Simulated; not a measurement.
# Mn2S4P4, a composed functional +U: a self-consistent calculation at fixed positions

Program: an electronic-structure code (development build), plane waves with its own PAW datasets. The cell is a known structure type with other elements put in, then strained and with its atoms displaced. It was generated, and needn't be a real material.

## Input

Lengths are in Å, energies in eV and positions fractional. Keys for the starting density, mixing and convergence are left out.

```yaml
crystal:
  lattice:
    - [-0.09566, 0.143735, 5.633741]
    - [6.392666, -0.036419, -0.108612]
    - [3.209795, 6.161988, -2.717173]
  atoms:
    - { symbol: Mn, position: [0.222277, 0.961181, 0.981274] }
    - { symbol: Mn, position: [0.778611, 0.031608, 0.966455] }
    - { symbol: S, position: [0.927888, 0.27782, 0.782743] }
    - { symbol: S, position: [0.067173, 0.698588, 0.172307] }
    - { symbol: S, position: [0.592236, 0.074735, 0.212702] }
    - { symbol: S, position: [0.449855, 0.900967, 0.819402] }
    - { symbol: P, position: [0.129486, 0.190618, 0.30156] }
    - { symbol: P, position: [0.85137, 0.758244, 0.666982] }
    - { symbol: P, position: [0.345055, 0.49798, 0.671742] }
    - { symbol: P, position: [0.655725, 0.474512, 0.297723] }
kpoints:
  mp_grid: { grid: [4, 3, 3], shift: [0.0, 0.5, 0.5] }
magnetization:
  spin_polarized: false
scf:
  occupations: { method: fermi_dirac }
  lower_state_search: "off"
hamiltonian:
  pseudopotentials: { kind: paw }
  xc:
    exchange: { pbe: { weight: 1.0, kappa: 0.603, mu: 0.2547 } }
    correlation: { pbe: { weight: 1.0, beta: 0.0406 } }
  hubbard: { projectors: atomic, sites: [{ species: Mn, l: d, u_eff: 5.74 }] }
basis:
  ecutwfc: 420
```

## Result

- Free energy: -14494.8715 eV per cell, -1449.4872 eV per atom (its zero depends on the PAW datasets)
- Energy extrapolated to zero smearing: -14494.7105 eV per cell
- Valence electrons: 74
- k-points at the start of the run: 19
- Spin: not polarised

Electrons near each atom are the smooth valence density's integral over a sphere (radii in Å: Mn 1.40, S 1.32, P 1.39). The spheres may overlap, only waves up to 11 Å⁻¹ are summed, and the values aren't ionic charges.

| Atom | Electrons |
|---|---|
| Mn 1 | 15.03 |
| Mn 2 | 15.19 |
| S 3 | 5.53 |
| S 4 | 5.35 |
| S 5 | 5.06 |
| S 6 | 5.35 |
| P 7 | 3.73 |
| P 8 | 3.76 |
| P 9 | 3.73 |
| P 10 | 3.74 |

Eigenvalues of the Hubbard occupation matrices (for one spin):

- Mn 1 3d: 0.19 0.57 0.67 0.88 0.94
- Mn 2 3d: 0.20 0.63 0.70 0.82 0.93

Long-wave Fourier components of the smooth valence density, as its integral over the cell times exp(-iG·r), in electrons:

| h k l | d, Å | Re | Im |
|---|---|---|---|
| 0 0 1 | 6.246 | 27.2 | 3.98 |
| 0 1 0 | 5.712 | 26.0 | 0.65 |
| 0 1 1 | 5.666 | 26.8 | 5.15 |
| 1 0 0 | 5.228 | 5.25 | 1.43 |
| 1 0 -1 | 5.037 | 4.89 | -1.23 |
| 1 -1 -1 | 4.295 | 1.19 | -0.35 |
| 1 1 0 | 4.154 | 6.85 | 0.05 |
| 1 -1 0 | 3.615 | -5.36 | 1.03 |
| 1 1 1 | 3.508 | 11.7 | 0.83 |
| 0 1 -1 | 3.505 | 25.7 | -1.60 |
| 0 1 2 | 3.473 | 25.1 | 12.1 |
| 1 -1 -2 | 3.467 | 7.36 | -0.98 |
| 1 0 1 | 3.430 | 3.12 | -0.08 |
| 1 1 -1 | 3.411 | 4.23 | -0.92 |

This state isn't known to be the ground state.
